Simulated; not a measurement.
# Ni4Ti4CsIO3, r2SCAN: a self-consistent calculation at fixed positions

Program: an electronic-structure code (development build), plane waves with its own PAW datasets. The cell is a stack of two films. It was generated, and needn't be a real material.

## Input

Lengths are in Å, energies in eV and positions fractional. Keys for the starting density, mixing and convergence are left out.

```yaml
crystal:
  lattice:
    - [4.861823, 0.032819, -0.05177]
    - [-0.150775, 4.646115, 0.028889]
    - [-0.105912, 0.057476, 10.084229]
  atoms:
    - { symbol: Ni, position: [0.059566, 0.042973, 0.052896] }
    - { symbol: Ni, position: [0.411098, 0.905644, 0.315614] }
    - { symbol: Ni, position: [0.725611, 0.630383, 0.154692] }
    - { symbol: Ni, position: [0.031832, 0.570985, 0.421307] }
    - { symbol: Ti, position: [0.22044, 0.503066, 0.155874] }
    - { symbol: Ti, position: [0.516783, 0.445784, 0.404309] }
    - { symbol: Ti, position: [0.614322, 0.182235, 0.091331] }
    - { symbol: Ti, position: [0.901255, 0.110441, 0.318829] }
    - { symbol: Cs, position: [0.426965, 0.051043, 0.660224] }
    - { symbol: I, position: [0.895251, 0.522221, 0.874451] }
    - { symbol: O, position: [0.897827, 0.108128, 0.890668] }
    - { symbol: O, position: [0.927823, 0.557179, 0.665686] }
    - { symbol: O, position: [0.5113, 0.557954, 0.870798] }
kpoints:
  mp_grid: { grid: [4, 4, 2], shift: [0.0, 0.0, 0.0] }
magnetization:
  spin_polarized: false
scf:
  occupations: { method: fermi_dirac, width: 0.0148 }
  lower_state_search: "off"
hamiltonian:
  pseudopotentials: { kind: paw }
  xc: r2scan
basis:
  ecutwfc: 500
```

## Result

- Free energy: -48310.6168 eV per cell, -3716.2013 eV per atom (its zero depends on the PAW datasets)
- Energy extrapolated to zero smearing: -48310.6111 eV per cell
- Valence electrons: 164
- k-points at the start of the run: 20
- Spin: not polarised

Electrons near each atom are the smooth valence density's integral over a sphere (radii in Å: Ni 1.38, Ti 1.40, Cs 1.40, I 1.40, O 0.95). The spheres may overlap, only waves up to 11 Å⁻¹ are summed, and the values aren't ionic charges.

| Atom | Electrons |
|---|---|
| Ni 1 | 18.11 |
| Ni 2 | 17.78 |
| Ni 3 | 17.89 |
| Ni 4 | 17.60 |
| Ti 5 | 10.94 |
| Ti 6 | 10.90 |
| Ti 7 | 11.09 |
| Ti 8 | 10.88 |
| Cs 9 | 6.70 |
| I 10 | 15.43 |
| O 11 | 5.75 |
| O 12 | 5.50 |
| O 13 | 5.66 |

Long-wave Fourier components of the smooth valence density, as its integral over the cell times exp(-iG·r), in electrons:

| h k l | d, Å | Re | Im |
|---|---|---|---|
| 0 0 1 | 10.082 | 18.3 | -45.7 |
| 0 0 2 | 5.041 | -2.71 | 13.0 |
| 1 0 0 | 4.859 | 16.7 | 13.4 |
| 0 1 0 | 4.647 | -17.6 | 6.06 |
| 1 0 -1 | 4.414 | 15.3 | 5.53 |
| 1 0 1 | 4.342 | 5.62 | 23.6 |
| 0 1 1 | 4.239 | 15.3 | -16.1 |
| 0 1 -1 | 4.202 | 1.53 | -1.61 |
| 1 0 -2 | 3.536 | 16.2 | -8.34 |
| 1 0 2 | 3.463 | 19.7 | 1.84 |
| 0 1 2 | 3.437 | -5.09 | -21.1 |
| 1 -1 0 | 3.402 | -9.73 | -11.7 |
| 0 1 -2 | 3.397 | 2.55 | -0.06 |
| 0 0 3 | 3.361 | 1.60 | -24.6 |

This state isn't known to be the ground state.
